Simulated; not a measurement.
# Al6Gd, r2SCAN: a self-consistent calculation at fixed positions

Program: an electronic-structure code (development build), plane waves with its own PAW datasets. The system is an isolated atom, molecule or cluster in a periodic box.

## Input

Lengths are in Å, energies in eV and positions fractional. Keys for the starting density, mixing and convergence are left out.

```yaml
crystal:
  lattice:
    - [12.40392, 0.0, 0.0]
    - [0.0, 12.40392, 0.0]
    - [0.0, 0.0, 12.40392]
  atoms:
    - { symbol: Al, position: [0.5, 0.5, 0.305747054] }
    - { symbol: Al, position: [0.376962326, 0.347473958, 0.5] }
    - { symbol: Al, position: [0.652526042, 0.376962326, 0.5] }
    - { symbol: Al, position: [0.347473958, 0.623037674, 0.5] }
    - { symbol: Al, position: [0.5, 0.5, 0.694252946] }
    - { symbol: Gd, position: [0.5, 0.5, 0.5] }
    - { symbol: Al, position: [0.623037674, 0.652526042, 0.5] }
kpoints:
  mp_grid: { grid: [1, 1, 1], shift: [0.0, 0.0, 0.0] }
magnetization:
  spin_polarized: false
scf:
  occupations: { method: fermi_dirac }
hamiltonian:
  pseudopotentials: { kind: paw }
  xc: r2scan
basis:
  ecutwfc: 500
```

## Result

- Free energy: -12564.9173 eV per cell, -1794.9882 eV per atom (its zero depends on the PAW datasets)
- Energy extrapolated to zero smearing: -12564.7942 eV per cell
- Valence electrons: 36
- k-points at the start of the run: 1 (the crystal's symmetry wasn't imposed)
- Spin: not polarised

Electrons near each atom are the smooth valence density's integral over a sphere (radii in Å: Al 1.40, Gd 1.40). The spheres may overlap, only waves up to 11 Å⁻¹ are summed, and the values aren't ionic charges.

| Atom | Electrons |
|---|---|
| Al 1 | 1.81 |
| Al 2 | 1.79 |
| Al 3 | 1.79 |
| Al 4 | 1.79 |
| Al 5 | 1.81 |
| Gd 6 | 16.84 |
| Al 7 | 1.79 |

Long-wave Fourier components of the smooth valence density, as its integral over the cell times exp(-iG·r), in electrons:

| h k l | d, Å | Re | Im |
|---|---|---|---|
| 0 0 1 | 12.404 | -30.1 | 0.00 |
| 0 1 0 | 12.404 | -29.8 | 0.00 |
| 1 0 0 | 12.404 | -29.8 | 0.00 |
| 0 1 1 | 8.771 | 24.9 | 0.00 |
| 0 1 -1 | 8.771 | 24.9 | 0.00 |
| 1 0 1 | 8.771 | 24.9 | 0.00 |
| 1 0 -1 | 8.771 | 24.9 | 0.00 |
| 1 1 0 | 8.771 | 25.7 | 0.00 |
| 1 -1 0 | 8.771 | 25.7 | 0.00 |
| 1 1 1 | 7.161 | -21.5 | 0.00 |
| 1 1 -1 | 7.161 | -21.5 | 0.00 |
| 1 -1 1 | 7.161 | -21.5 | 0.00 |
| 1 -1 -1 | 7.161 | -21.5 | 0.00 |
| 0 0 2 | 6.202 | 20.5 | 0.00 |

This state isn't known to be the ground state.
